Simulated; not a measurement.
# F6CdPt, a composed functional: a self-consistent calculation at fixed positions

Program: an electronic-structure code (development build), plane waves with its own PAW datasets. The cell matches entry 1536607 of the Crystallography Open Database, at 1.007 times its volume per atom.

## Input

Lengths are in Å, energies in eV and positions fractional. Keys for the starting density, mixing and convergence are left out.

```yaml
crystal:
  lattice:
    - [5.129498, 0.0, 0.0]
    - [-2.564749, 4.442277, 0.0]
    - [-2.564749, 1.480759, 4.88528]
  atoms:
    - { symbol: F, position: [0.248, 0.085, 0.787] }
    - { symbol: F, position: [0.915, 0.376, 0.787] }
    - { symbol: F, position: [0.624, 0.752, 0.787] }
    - { symbol: F, position: [0.752, 0.915, 0.213] }
    - { symbol: F, position: [0.085, 0.624, 0.213] }
    - { symbol: F, position: [0.376, 0.248, 0.213] }
    - { symbol: Cd, position: [0.5, 0.5, 0.5] }
    - { symbol: Pt, position: [0.0, 0.0, 0.0] }
kpoints:
  mp_grid: { grid: [3, 3, 2], shift: [0, 0, 0] }
magnetization:
  spin_polarized: false
scf:
  occupations: { method: gaussian, width: 0.1431 }
hamiltonian:
  pseudopotentials: { kind: paw }
  xc:
    exchange: pbe
    correlation: pbe
    exx: { coeff: 0.214, omega: 0.111 }
basis:
  ecutwfc: 420
```

## Result

The hybrid ran on the mesh above. Its free energy and density were then corrected to a 4×4×4 mesh, by adding the change that a PBE run showed between the two meshes.

- Free energy: -25628.5286 eV per cell, -3203.5661 eV per atom (its zero depends on the PAW datasets)
- Valence electrons: 80
- k-points at the start of the run: 10
- Spin: not polarised

Electrons near each atom are the smooth valence density's integral over a sphere (radii in Å: F 0.96, Cd 1.40, Pt 1.40). The spheres may overlap, only waves up to 11 Å⁻¹ are summed, and the values aren't ionic charges.

| Atom | Electrons |
|---|---|
| F 1 | 6.77 |
| F 2 | 6.77 |
| F 3 | 6.77 |
| F 4 | 6.77 |
| F 5 | 6.77 |
| F 6 | 6.77 |
| Cd 7 | 18.58 |
| Pt 8 | 17.82 |

Long-wave Fourier components of the smooth valence density, as its integral over the cell times exp(-iG·r), in electrons:

| h k l | d, Å | Re | Im |
|---|---|---|---|
| 0 0 1 | 4.885 | 6.49 | 0.00 |
| 0 1 0 | 4.251 | -0.57 | 0.00 |
| 1 -1 -1 | 4.251 | -0.57 | 0.00 |
| 1 0 0 | 4.251 | -0.57 | 0.00 |
| 0 1 1 | 3.799 | 30.6 | 0.00 |
| 1 0 -1 | 3.799 | 30.6 | 0.00 |
| 1 -1 0 | 3.799 | 30.6 | 0.00 |
| 0 1 -1 | 2.827 | 21.1 | 0.00 |
| 1 0 1 | 2.827 | 21.1 | 0.00 |
| 1 -1 -2 | 2.827 | 21.1 | 0.00 |
| 1 1 0 | 2.565 | 6.59 | 0.00 |
| 1 -2 -1 | 2.565 | 6.59 | 0.00 |
| 2 -1 -1 | 2.565 | 6.59 | 0.00 |
| 0 1 2 | 2.447 | -3.56 | 0.00 |

This state isn't known to be the ground state.
